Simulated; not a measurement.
# Pt3S4Cs2, PBE: a self-consistent calculation at fixed positions

Program: an electronic-structure code (development build), plane waves with its own PAW datasets. The cell is strained, with displaced atoms. It was generated, and needn't be a real material.

## Input

Lengths are in Å, energies in eV and positions fractional. Keys for the starting density, mixing and convergence are left out.

```yaml
crystal:
  lattice:
    - [-5.458275, -0.049077, 3.091572]
    - [5.534964, 0.029762, 3.221908]
    - [0.08771, 6.744125, 3.136186]
  atoms:
    - { symbol: Pt, position: [0.998141, 0.999858, 0.001569] }
    - { symbol: S, position: [0.707181, 0.040437, 0.228154] }
    - { symbol: S, position: [0.272711, 0.949378, 0.771785] }
    - { symbol: S, position: [0.939718, 0.271972, 0.773895] }
    - { symbol: S, position: [0.042278, 0.716564, 0.239139] }
    - { symbol: Pt, position: [0.009266, 0.509484, 0.99318] }
    - { symbol: Pt, position: [0.499935, 0.002063, 0.996858] }
    - { symbol: Cs, position: [0.657707, 0.662488, 0.683088] }
    - { symbol: Cs, position: [0.344352, 0.336929, 0.317253] }
kpoints:
  mp_grid: { grid: [4, 4, 3], shift: [0.0, 0.5, 0.5] }
magnetization:
  spin_polarized: false
scf:
  occupations: { method: fermi_dirac, width: 0.0604 }
  lower_state_search: "off"
hamiltonian:
  pseudopotentials: { kind: paw }
  xc: pbe
basis:
  ecutwfc: 420
```

## Result

- Free energy: -52525.2849 eV per cell, -5836.1428 eV per atom (its zero depends on the PAW datasets)
- Energy extrapolated to zero smearing: -52525.2849 eV per cell
- Valence electrons: 96
- k-points at the start of the run: 24
- Spin: not polarised

Electrons near each atom are the smooth valence density's integral over a sphere (radii in Å: Pt 1.40, S 1.32, Cs 1.40). The spheres may overlap, only waves up to 11 Å⁻¹ are summed, and the values aren't ionic charges.

| Atom | Electrons |
|---|---|
| Pt 1 | 17.13 |
| S 2 | 5.44 |
| S 3 | 5.49 |
| S 4 | 5.47 |
| S 5 | 5.38 |
| Pt 6 | 17.01 |
| Pt 7 | 17.14 |
| Cs 8 | 6.70 |
| Cs 9 | 6.70 |

Long-wave Fourier components of the smooth valence density, as the integral over the cell of the density times exp(-iG·r), in electrons:

| h k l | d, Å | Re | Im |
|---|---|---|---|
| 0 0 1 | 6.753 | 45.3 | 0.79 |
| 1 -1 0 | 5.495 | -11.9 | -0.40 |
| 0 1 1 | 5.122 | 15.6 | 0.12 |
| 0 1 0 | 5.115 | 15.9 | 0.94 |
| 1 0 0 | 5.050 | 15.0 | -0.29 |
| 1 0 1 | 5.006 | 15.1 | 0.04 |
| 1 -1 -1 | 4.293 | -18.4 | 1.16 |
| 1 -1 1 | 4.232 | -18.9 | -0.65 |
| 0 1 2 | 3.495 | 15.8 | -0.58 |
| 0 1 -1 | 3.489 | 16.1 | 0.59 |
| 1 0 -1 | 3.484 | 16.0 | -0.92 |
| 1 0 2 | 3.441 | 16.2 | 0.02 |
| 0 0 2 | 3.377 | 18.9 | 1.81 |
| 1 1 1 | 3.156 | 6.34 | 1.61 |

This state isn't known to be the ground state.
